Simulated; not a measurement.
# BaF6Cr, r2SCAN +U: a self-consistent calculation at fixed positions

Program: an electronic-structure code (development build), plane waves with its own PAW datasets. The cell matches entry 1525278 of the Crystallography Open Database, at 1.005 times its volume per atom.

## Input

Lengths are in Å, energies in eV and positions fractional. Keys for the starting density, mixing and convergence are left out.

```yaml
crystal:
  lattice:
    - [3.66981258, 2.11876589, 2.38277405]
    - [-3.66981258, 2.11876589, 2.38277405]
    - [0.0, -4.23753179, 2.38277405]
  symmetry: { detect: false, time_reversal: true }
  atoms:
    - { symbol: Ba, position: [0.5, 0.5, 0.5] }
    - { symbol: F, position: [0.26, 0.897, 0.26] }
    - { symbol: F, position: [0.26, 0.26, 0.897] }
    - { symbol: F, position: [0.897, 0.26, 0.26] }
    - { symbol: F, position: [0.74, 0.103, 0.74] }
    - { symbol: F, position: [0.103, 0.74, 0.74] }
    - { symbol: F, position: [0.74, 0.74, 0.103] }
    - { symbol: Cr, position: [0.0, 0.0, 0.0], spin: 3.0 }
kpoints:
  mp_grid: { grid: [4, 4, 4], shift: [0.0, 0.0, 0.0] }
magnetization:
  spin_polarized: true
scf:
  occupations: { method: fermi_dirac, width: 0.0403 }
  lower_state_search: "off"
hamiltonian:
  pseudopotentials: { kind: paw }
  xc: r2scan
  hubbard:
    projectors: all-electron-ortho-atomic
    sites: [{ l: d, u_eff: 3.64, site: 7 }]
basis:
  ecutwfc: 500
```

## Result

- Free energy: -14212.4875 eV per cell, -1776.5609 eV per atom (its zero depends on the PAW datasets)
- Energy extrapolated to zero smearing: -14212.4875 eV per cell
- Valence electrons: 66
- k-points at the start of the run: 36
- Spin: collinear
- Total spin moment of the cell: about 2.0 μB

Electrons near each atom are the smooth valence density's integral over a sphere (radii in Å: Ba 1.40, F 0.96, Cr 1.40). The spheres may overlap, only waves up to 11 Å⁻¹ are summed, and the values aren't ionic charges. The spin moments are the program's own, from other spheres that don't overlap.

| Atom | Electrons | Spin moment, μB |
|---|---|---|
| Ba 1 | 7.29 | 0.00 |
| F 2 | 6.75 | -0.01 |
| F 3 | 6.75 | -0.01 |
| F 4 | 6.76 | 0.01 |
| F 5 | 6.75 | -0.01 |
| F 6 | 6.76 | 0.01 |
| F 7 | 6.75 | -0.01 |
| Cr 8 | 15.08 | 1.68 |

Eigenvalues of the Hubbard occupation matrices (spin up; spin down):

- Cr 8 3d: 0.27 0.33 0.35 0.96 0.97; 0.13 0.13 0.17 0.28 0.28

Long-wave Fourier components of the smooth valence density, as its integral over the cell times exp(-iG·r), in electrons:

| h k l | d, Å | Re | Im |
|---|---|---|---|
| 0 1 0 | 4.750 | 13.8 | 0.00 |
| 1 0 0 | 4.750 | 13.8 | 0.00 |
| 0 0 1 | 4.750 | 13.8 | 0.00 |
| 1 -1 0 | 3.670 | 11.1 | 0.00 |
| 0 1 -1 | 3.670 | 11.1 | 0.00 |
| 1 0 -1 | 3.670 | 11.1 | 0.00 |
| 0 1 1 | 3.115 | 14.1 | 0.00 |
| 1 0 1 | 3.115 | 14.1 | 0.00 |
| 1 1 0 | 3.115 | 14.1 | 0.00 |
| 1 -1 1 | 2.904 | 15.1 | 0.00 |
| 1 -1 -1 | 2.904 | 15.1 | 0.00 |
| 1 1 -1 | 2.904 | 15.1 | 0.00 |
| 1 1 1 | 2.383 | -19.0 | 0.00 |
| 0 2 0 | 2.375 | -6.53 | 0.00 |

This state isn't known to be the ground state.
